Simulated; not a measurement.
# Nd2Co2SiC, PBE +U: a self-consistent calculation at fixed positions

Program: an electronic-structure code (development build), plane waves with its own PAW datasets. The cell is strained, with displaced atoms. It was generated, and needn't be a real material.

## Input

Lengths are in Å, energies in eV and positions fractional. Keys for the starting density, mixing and convergence are left out.

```yaml
crystal:
  lattice:
    - [-2.051967, 3.141688, 4.613707]
    - [4.049794, 0.010041, -0.031064]
    - [2.067349, 3.097439, -4.576546]
  atoms:
    - { symbol: Nd, position: [0.307139, 0.804776, 0.686576] }
    - { symbol: Nd, position: [0.690441, 0.182685, 0.312324] }
    - { symbol: Co, position: [0.79572, 0.505562, 0.794978] }
    - { symbol: Co, position: [0.202464, 0.508214, 0.206676] }
    - { symbol: Si, position: [0.001679, 0.001947, 0.004838] }
    - { symbol: C, position: [0.501054, 0.497296, 0.500715] }
kpoints:
  mp_grid: { grid: [4, 5, 4], shift: [0.0, 0.0, 0.5] }
magnetization:
  spin_polarized: true
scf:
  occupations: { method: fermi_dirac }
hamiltonian:
  pseudopotentials: { kind: paw }
  xc: pbe
  hubbard:
    projectors: all-electron-ortho-atomic
    sites:
      - { species: Co, l: d, u_eff: 6.08 }
      - { species: Nd, l: f, u_eff: 4.59 }
basis:
  ecutwfc: 420
```

## Result

- Free energy: -25795.1058 eV per cell, -4299.1843 eV per atom (its zero depends on the PAW datasets)
- Energy extrapolated to zero smearing: -25795.0580 eV per cell
- Valence electrons: 70
- k-points at the start of the run: 40
- Spin: collinear
- Total spin moment of the cell: about 10.7 μB

Electrons near each atom are the smooth valence density's integral over a sphere (radii in Å: Nd 1.40, Co 1.39, Si 1.40, C 1.06). The spheres may overlap, only waves up to 11 Å⁻¹ are summed, and the values aren't ionic charges. The spin moments are the program's own, from other spheres that don't overlap.

| Atom | Electrons | Spin moment, μB |
|---|---|---|
| Nd 1 | 11.45 | 3.08 |
| Nd 2 | 11.46 | 3.07 |
| Co 3 | 16.98 | 1.65 |
| Co 4 | 16.98 | 1.66 |
| Si 5 | 3.42 | -0.07 |
| C 6 | 3.88 | -0.10 |

Long-wave Fourier components of the smooth valence density, as its integral over the cell times exp(-iG·r), in electrons:

| h k l | d, Å | Re | Im |
|---|---|---|---|
| 1 0 0 | 5.185 | 0.56 | -0.01 |
| 0 0 1 | 5.128 | -0.45 | -0.14 |
| 1 0 -1 | 4.579 | 21.3 | 0.30 |
| 1 -1 -1 | 3.725 | -22.7 | -1.63 |
| 0 1 0 | 3.683 | -22.6 | 1.39 |
| 0 1 1 | 3.405 | -17.8 | -0.34 |
| 1 -1 0 | 3.389 | -18.6 | 0.04 |
| 1 0 1 | 3.119 | -4.12 | 0.05 |
| 2 0 -1 | 2.755 | 16.4 | 0.28 |
| 2 -1 -1 | 2.749 | 3.93 | -0.70 |
| 1 -1 -2 | 2.740 | 5.12 | -0.63 |
| 1 0 -2 | 2.729 | 15.2 | 0.14 |
| 1 1 0 | 2.724 | 4.47 | 0.62 |
| 0 1 -1 | 2.699 | 4.09 | 0.58 |

This state isn't known to be the ground state. An open f shell has many self-consistent states, and a run often ends in a higher one.
